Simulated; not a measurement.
# K4O3, a composed functional: a self-consistent calculation at fixed positions

Program: an electronic-structure code (development build), plane waves with its own PAW datasets. The system is an isolated atom, molecule or cluster in a periodic box.

## Input

Lengths are in Å, energies in eV and positions fractional. Keys for the starting density, mixing and convergence are left out.

```yaml
crystal:
  lattice:
    - [15.914115, 0.0, 0.0]
    - [0.0, 17.335157, 0.0]
    - [0.0, 0.0, 16.771697]
  atoms:
    - { symbol: K, position: [0.375641133, 0.476911891, 0.643566425] }
    - { symbol: K, position: [0.504068703, 0.655151888, 0.408509561] }
    - { symbol: O, position: [0.383427902, 0.633698834, 0.544628595] }
    - { symbol: K, position: [0.498469534, 0.497201394, 0.502641159] }
    - { symbol: K, position: [0.622338654, 0.372111012, 0.454299712] }
    - { symbol: O, position: [0.498695814, 0.344848112, 0.591199175] }
    - { symbol: O, position: [0.624358867, 0.522295027, 0.356433575] }
kpoints:
  mp_grid: { grid: [1, 1, 1], shift: [0.0, 0.0, 0.0] }
magnetization:
  spin_polarized: false
scf:
  occupations: { method: cold, width: 0.0329 }
  lower_state_search: "off"
hamiltonian:
  pseudopotentials: { kind: paw }
  xc: { exchange: slater, correlation: lyp }
basis:
  ecutwfc: 420
```

## Result

- Free energy: -7540.6482 eV per cell, -1077.2355 eV per atom (its zero depends on the PAW datasets)
- Energy extrapolated to zero smearing: -7540.6431 eV per cell
- Valence electrons: 54
- k-points at the start of the run: 1
- Spin: not polarised

Electrons near each atom are the smooth valence density's integral over a sphere (radii in Å: K 1.40, O 0.95). The spheres may overlap, only waves up to 11 Å⁻¹ are summed, and the values aren't ionic charges.

| Atom | Electrons |
|---|---|
| K 1 | 7.77 |
| K 2 | 7.77 |
| O 3 | 5.26 |
| K 4 | 7.82 |
| K 5 | 7.77 |
| O 6 | 5.26 |
| O 7 | 5.25 |

Long-wave Fourier components of the smooth valence density, as its integral over the cell times exp(-iG·r), in electrons:

| h k l | d, Å | Re | Im |
|---|---|---|---|
| 0 1 0 | 17.335 | -41.7 | -0.06 |
| 0 0 1 | 16.772 | -44.5 | 0.04 |
| 1 0 0 | 15.914 | -44.7 | 0.24 |
| 0 1 1 | 12.054 | 39.0 | -0.29 |
| 0 1 -1 | 12.054 | 28.6 | 0.51 |
| 1 1 0 | 11.723 | 39.6 | -0.31 |
| 1 -1 0 | 11.723 | 28.4 | 0.34 |
| 1 0 1 | 11.544 | 48.2 | -0.41 |
| 1 0 -1 | 11.544 | 26.2 | -0.57 |
| 1 1 1 | 9.609 | -49.1 | 0.48 |
| 1 1 -1 | 9.609 | -18.6 | 0.50 |
| 1 -1 1 | 9.609 | -26.6 | 0.50 |
| 1 -1 -1 | 9.609 | -17.9 | -0.46 |
| 0 2 0 | 8.668 | 15.4 | 0.81 |

This state isn't known to be the ground state.
